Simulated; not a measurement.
# Au6Li2, PBE: a self-consistent calculation at fixed positions

Program: an electronic-structure code (development build), plane waves with its own PAW datasets. The cell is strained, with displaced atoms. It was generated, and needn't be a real material.

## Input

Lengths are in Å, energies in eV and positions fractional. Keys for the starting density, mixing and convergence are left out.

```yaml
crystal:
  lattice:
    - [3.937019, -0.102615, -4.133755]
    - [0.097173, 3.905321, 0.199788]
    - [3.956564, 0.296961, 4.1533]
  atoms:
    - { symbol: Au, position: [0.239215, 0.519571, 0.733898] }
    - { symbol: Au, position: [0.761892, 0.484434, 0.26657] }
    - { symbol: Au, position: [0.007912, 0.019108, 0.522041] }
    - { symbol: Au, position: [0.506437, 0.042649, 0.994882] }
    - { symbol: Au, position: [0.25276, 0.467924, 0.241875] }
    - { symbol: Au, position: [0.757536, 0.495184, 0.714823] }
    - { symbol: Li, position: [0.00357, 0.995285, 0.005384] }
    - { symbol: Li, position: [0.50784, 0.956173, 0.501805] }
kpoints:
  mp_grid: { grid: [3, 5, 3], shift: [0.5, 0.0, 0.0] }
magnetization:
  spin_polarized: false
scf:
  occupations: { method: fermi_dirac }
  lower_state_search: "off"
hamiltonian:
  pseudopotentials: { kind: paw }
  xc: pbe
basis:
  ecutwfc: 420
```

## Result

- Free energy: -79307.0933 eV per cell, -9913.3867 eV per atom (its zero depends on the PAW datasets)
- Energy extrapolated to zero smearing: -79307.0590 eV per cell
- Valence electrons: 120
- k-points at the start of the run: 23
- Spin: not polarised

Electrons near each atom are the smooth valence density's integral over a sphere (radii in Å: Au 1.40, Li 1.40). The spheres may overlap, only waves up to 11 Å⁻¹ are summed, and the values aren't ionic charges.

| Atom | Electrons |
|---|---|
| Au 1 | 18.00 |
| Au 2 | 17.97 |
| Au 3 | 18.11 |
| Au 4 | 17.88 |
| Au 5 | 17.90 |
| Au 6 | 18.03 |
| Li 7 | 2.89 |
| Li 8 | 3.02 |

Long-wave Fourier components of the smooth valence density, as its integral over the cell times exp(-iG·r), in electrons:

| h k l | d, Å | Re | Im |
|---|---|---|---|
| 0 0 1 | 5.706 | -5.97 | 2.37 |
| 1 0 0 | 5.699 | 2.80 | -0.11 |
| 1 0 -1 | 4.128 | -25.1 | -5.07 |
| 1 0 1 | 3.943 | -24.0 | -0.56 |
| 0 1 0 | 3.888 | -24.1 | -7.64 |
| 0 1 1 | 3.381 | -0.10 | -0.25 |
| 1 -1 0 | 3.262 | -2.39 | -1.72 |
| 1 1 0 | 3.164 | -1.05 | 1.01 |
| 0 1 -1 | 3.068 | 8.68 | -4.33 |
| 1 -1 -1 | 2.981 | -18.3 | 1.49 |
| 0 0 2 | 2.853 | -17.6 | -8.37 |
| 2 0 0 | 2.850 | -18.5 | -0.70 |
| 1 1 1 | 2.839 | -18.2 | 12.0 |
| 1 -1 1 | 2.703 | -16.8 | -3.13 |

This state isn't known to be the ground state.
